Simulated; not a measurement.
# SnMg2, r2SCAN: a self-consistent calculation at fixed positions

Program: an electronic-structure code (development build), plane waves with its own PAW datasets. The cell is a slab in vacuum. It was generated, and needn't be a real material.

## Input

Lengths are in Å, energies in eV and positions fractional. Keys for the starting density, mixing and convergence are left out.

```yaml
crystal:
  lattice:
    - [4.992329, 0.0, 0.0]
    - [2.591662, 4.262034, 0.0]
    - [0.0, 0.0, 19.94425097]
  atoms:
    - { symbol: Sn, position: [0.029719, 0.035653, 0.42618798] }
    - { symbol: Mg, position: [0.339919, 0.36895, 0.47891363] }
    - { symbol: Mg, position: [0.958644, 0.12452, 0.57381202] }
kpoints:
  mp_grid: { grid: [4, 4, 1], shift: [0.5, 0.5, 0.0] }
magnetization:
  spin_polarized: false
scf:
  occupations: { method: fermi_dirac }
  lower_state_search: "off"
hamiltonian:
  pseudopotentials: { kind: paw }
  xc: r2scan
efield:
  axis: 3
  dipole_correction: true
basis:
  ecutwfc: 500
```

## Result

- Free energy: -9888.9791 eV per cell, -3296.3264 eV per atom (its zero depends on the PAW datasets)
- Energy extrapolated to zero smearing: -9888.9248 eV per cell
- Valence electrons: 34
- k-points at the start of the run: 8
- Spin: not polarised

Electrons near each atom are the smooth valence density's integral over a sphere (radii in Å: Sn 1.40, Mg 1.40). The spheres may overlap, only waves up to 11 Å⁻¹ are summed, and the values aren't ionic charges.

| Atom | Electrons |
|---|---|
| Sn 1 | 12.12 |
| Mg 2 | 8.74 |
| Mg 3 | 8.67 |

Long-wave Fourier components of the smooth valence density, as its integral over the cell times exp(-iG·r), in electrons:

| h k l | d, Å | Re | Im |
|---|---|---|---|
| 0 0 1 | 19.944 | -30.9 | -3.10 |
| 0 0 2 | 9.972 | 22.9 | 5.52 |
| 0 0 3 | 6.648 | -12.3 | -6.83 |
| 0 0 4 | 4.986 | 2.04 | 7.01 |
| 1 1 0 | 4.350 | 14.5 | -0.42 |
| 1 0 0 | 4.266 | 13.6 | -6.61 |
| 0 1 0 | 4.262 | 10.3 | -13.8 |
| 1 1 1 | 4.250 | -11.7 | -1.24 |
| 1 1 -1 | 4.250 | -13.6 | 0.48 |
| 1 0 1 | 4.171 | -14.3 | 6.00 |
| 1 0 -1 | 4.171 | -9.03 | 7.02 |
| 0 1 1 | 4.168 | -7.92 | 11.6 |
| 0 1 -1 | 4.168 | -9.34 | 14.0 |
| 0 0 5 | 3.989 | 5.69 | -6.48 |

This state isn't known to be the ground state.
